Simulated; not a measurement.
# V2O2Cl2, PBE +U: a self-consistent calculation at fixed positions

Program: an electronic-structure code (development build), plane waves with its own PAW datasets. The cell is a slab in vacuum. It was generated, and needn't be a real material.

## Input

Lengths are in Å, energies in eV and positions fractional. Keys for the starting density, mixing and convergence are left out.

```yaml
crystal:
  lattice:
    - [7.745542, 0.0, 0.0]
    - [-0.060316, -3.524883, 0.0]
    - [0.0, 0.0, 18.9177969]
  atoms:
    - { symbol: V, position: [0.078257, 0.514605, 0.44931236] }
    - { symbol: V, position: [0.942926, 0.007855, 0.54665255] }
    - { symbol: O, position: [0.946222, 0.008672, 0.45260905] }
    - { symbol: O, position: [0.065289, 0.492829, 0.5452158] }
    - { symbol: Cl, position: [0.317213, 0.992024, 0.45060979] }
    - { symbol: Cl, position: [0.71455, 0.473864, 0.55068764] }
kpoints:
  mp_grid: { grid: [3, 5, 1], shift: [0.5, 0.5, 0.0] }
magnetization:
  spin_polarized: true
scf:
  occupations: { method: gaussian, width: 0.0533 }
hamiltonian:
  pseudopotentials: { kind: paw }
  xc: pbe
  hubbard:
    projectors: all-electron-ortho-atomic
    sites: [{ species: V, l: d, u: 6.21, j: 0.66 }]
efield:
  axis: 3
  dipole_correction: true
basis:
  ecutwfc: 420
```

## Result

- Free energy: -9115.9507 eV per cell, -1519.3251 eV per atom (its zero depends on the PAW datasets)
- Energy extrapolated to zero smearing: -9115.9507 eV per cell
- Valence electrons: 52
- k-points at the start of the run: 8
- Spin: collinear
- Total spin moment of the cell: about 0.0 μB

Electrons near each atom are the smooth valence density's integral over a sphere (radii in Å: V 1.40, O 0.95, Cl 1.28). The spheres may overlap, only waves up to 11 Å⁻¹ are summed, and the values aren't ionic charges. The spin moments are the program's own, from other spheres that don't overlap.

| Atom | Electrons | Spin moment, μB |
|---|---|---|
| V 1 | 12.42 | -1.38 |
| V 2 | 12.68 | 1.34 |
| O 3 | 5.79 | 0.00 |
| O 4 | 5.79 | 0.00 |
| Cl 5 | 6.22 | 0.01 |
| Cl 6 | 6.25 | 0.00 |

Long-wave Fourier components of the smooth valence density, as its integral over the cell times exp(-iG·r), in electrons:

| h k l | d, Å | Re | Im |
|---|---|---|---|
| 0 0 1 | 18.918 | -49.0 | -0.32 |
| 0 0 2 | 9.459 | 40.5 | 0.54 |
| 1 0 0 | 7.744 | 28.0 | -1.39 |
| 1 0 1 | 7.167 | -31.8 | 1.49 |
| 1 0 -1 | 7.167 | -21.2 | 1.12 |
| 0 0 3 | 6.306 | -28.4 | -0.59 |
| 1 0 2 | 5.992 | 32.0 | -1.45 |
| 1 0 -2 | 5.992 | 12.9 | -0.70 |
| 1 0 3 | 4.890 | -28.4 | 1.31 |
| 1 0 -3 | 4.890 | -4.25 | 0.15 |
| 0 0 4 | 4.729 | 14.8 | 0.43 |
| 1 0 4 | 4.036 | 21.9 | -1.13 |
| 1 0 -4 | 4.036 | -3.48 | 0.49 |
| 2 0 0 | 3.872 | 12.4 | -0.68 |

This state isn't known to be the ground state.
